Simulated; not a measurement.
# Ba2Te2, a composed functional: a self-consistent calculation at fixed positions

Program: an electronic-structure code (development build), plane waves with its own PAW datasets. The cell is a known structure type with other elements put in, at an estimated volume, with no exact symmetry. It was generated, and needn't be a real material.

## Input

Lengths are in Å, energies in eV and positions fractional. Keys for the starting density, mixing and convergence are left out.

```yaml
crystal:
  lattice:
    - [-3.3322544, 6.69614387, 3.38585514]
    - [3.310252, 0.0027539, 3.35834396]
    - [3.28847893, 3.31392023, 0.02452697]
  atoms:
    - { symbol: Ba, position: [0.00582, 0.011825, 0.98744] }
    - { symbol: Ba, position: [0.497862, 0.488951, 0.997282] }
    - { symbol: Te, position: [0.247749, 0.749935, 0.490544] }
    - { symbol: Te, position: [0.758574, 0.269222, 0.500493] }
kpoints:
  mp_grid: { grid: [3, 5, 5], shift: [0.5, 0.5, 0.0] }
magnetization:
  spin_polarized: false
scf:
  occupations: { method: cold, width: 0.2635 }
  lower_state_search: "off"
hamiltonian:
  pseudopotentials: { kind: paw }
  xc: { exchange: r2scan, correlation: pbe }
basis:
  ecutwfc: 500
```

## Result

- Free energy: -25924.7344 eV per cell, -6481.1836 eV per atom (its zero depends on the PAW datasets)
- Energy extrapolated to zero smearing: -25924.7344 eV per cell
- Valence electrons: 52
- k-points at the start of the run: 38
- Spin: not polarised

Electrons near each atom are the smooth valence density's integral over a sphere (radii in Å: Ba 1.40, Te 1.40). The spheres may overlap, only waves up to 11 Å⁻¹ are summed, and the values aren't ionic charges.

| Atom | Electrons |
|---|---|
| Ba 1 | 7.42 |
| Ba 2 | 7.40 |
| Te 3 | 14.32 |
| Te 4 | 14.30 |

Long-wave Fourier components of the smooth valence density, as its integral over the cell times exp(-iG·r), in electrons:

| h k l | d, Å | Re | Im |
|---|---|---|---|
| 1 0 0 | 7.735 | 1.01 | -0.41 |
| 0 1 0 | 4.030 | -1.43 | -0.66 |
| 1 0 1 | 3.991 | -1.53 | 0.05 |
| 0 1 1 | 3.990 | 2.19 | -0.49 |
| 2 0 0 | 3.867 | -13.0 | 0.68 |
| 1 1 1 | 3.850 | -12.8 | 1.52 |
| 1 -1 0 | 3.846 | -13.0 | -1.01 |
| 0 0 1 | 3.813 | -13.0 | -0.17 |
| 1 1 0 | 3.353 | 28.8 | -1.78 |
| 2 0 1 | 3.330 | 28.7 | -0.04 |
| 1 -1 -1 | 3.305 | 28.6 | -0.20 |
| 2 1 1 | 3.078 | -3.04 | -0.43 |
| 2 -1 0 | 3.056 | -0.13 | 0.16 |
| 1 0 -1 | 3.039 | -0.07 | -0.39 |

This state isn't known to be the ground state.
